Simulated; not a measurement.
# Rb4Se6, PBE with spin-orbit coupling: a self-consistent calculation at fixed positions

Program: an electronic-structure code (development build), plane waves with its own PAW datasets. The cell is strained, with displaced atoms. It was generated, and needn't be a real material.

## Input

Lengths are in Å, energies in eV and positions fractional. Keys for the starting density, mixing and convergence are left out.

```yaml
crystal:
  lattice:
    - [3.953644, 5.55305, 0.114587]
    - [3.768852, -5.419349, -0.03067]
    - [-0.08521, -0.106715, -8.098134]
  atoms:
    - { symbol: Rb, position: [0.09404, 0.883254, 0.039419] }
    - { symbol: Rb, position: [0.911742, 0.090988, 0.530336] }
    - { symbol: Se, position: [0.818875, 0.227197, 0.991137] }
    - { symbol: Se, position: [0.19988, 0.761931, 0.533595] }
    - { symbol: Se, position: [0.091163, 0.405749, 0.173277] }
    - { symbol: Se, position: [0.890953, 0.555597, 0.68628] }
    - { symbol: Se, position: [0.59278, 0.909386, 0.160163] }
    - { symbol: Se, position: [0.439258, 0.096823, 0.678603] }
    - { symbol: Rb, position: [0.544557, 0.418392, 0.325287] }
    - { symbol: Rb, position: [0.415659, 0.583453, 0.805513] }
kpoints:
  mp_grid: { grid: [3, 3, 3], shift: [0.0, 0.0, 0.0] }
magnetization:
  noncollinear: true
  spin_orbit: true
scf:
  occupations: { method: fermi_dirac }
hamiltonian:
  pseudopotentials: { kind: paw_fr }
  xc: pbe
basis:
  ecutwfc: 420
```

## Result

- Free energy: -45894.4715 eV per cell, -4589.4471 eV per atom (its zero depends on the PAW datasets)
- Energy extrapolated to zero smearing: -45894.4527 eV per cell
- Valence electrons: 132
- k-points at the start of the run: 14
- Spin: spinor wavefunctions, with every site's spin moment under 0.01 μB

Electrons near each atom are the smooth valence density's integral over a sphere (radii in Å: Rb 1.40, Se 1.40). The spheres may overlap, only waves up to 11 Å⁻¹ are summed, and the values aren't ionic charges.

| Atom | Electrons |
|---|---|
| Rb 1 | 7.47 |
| Rb 2 | 7.46 |
| Se 3 | 14.91 |
| Se 4 | 14.90 |
| Se 5 | 15.04 |
| Se 6 | 14.94 |
| Se 7 | 14.92 |
| Se 8 | 14.90 |
| Rb 9 | 7.46 |
| Rb 10 | 7.48 |

Long-wave Fourier components of the smooth valence density, as the integral over the cell of the density times exp(-iG·r), in electrons:

| h k l | d, Å | Re | Im |
|---|---|---|---|
| 0 0 1 | 8.095 | 2.00 | 5.29 |
| 1 0 0 | 6.414 | 7.35 | 1.40 |
| 0 1 0 | 6.213 | 0.63 | -2.45 |
| 1 -1 0 | 5.482 | -38.3 | 4.89 |
| 1 0 -1 | 5.108 | 1.27 | 16.7 |
| 1 0 1 | 4.950 | 4.45 | 14.6 |
| 0 1 -1 | 4.934 | 5.93 | -13.0 |
| 0 1 1 | 4.924 | -2.03 | -16.0 |
| 1 -1 -1 | 4.595 | -31.8 | 34.1 |
| 1 -1 1 | 4.486 | 30.4 | 18.7 |
| 0 0 2 | 4.047 | -2.85 | -41.7 |
| 1 1 0 | 3.859 | -3.85 | 0.02 |
| 1 1 -1 | 3.512 | -5.04 | -8.55 |
| 1 0 -2 | 3.474 | 23.8 | 7.99 |

This state isn't known to be the ground state.
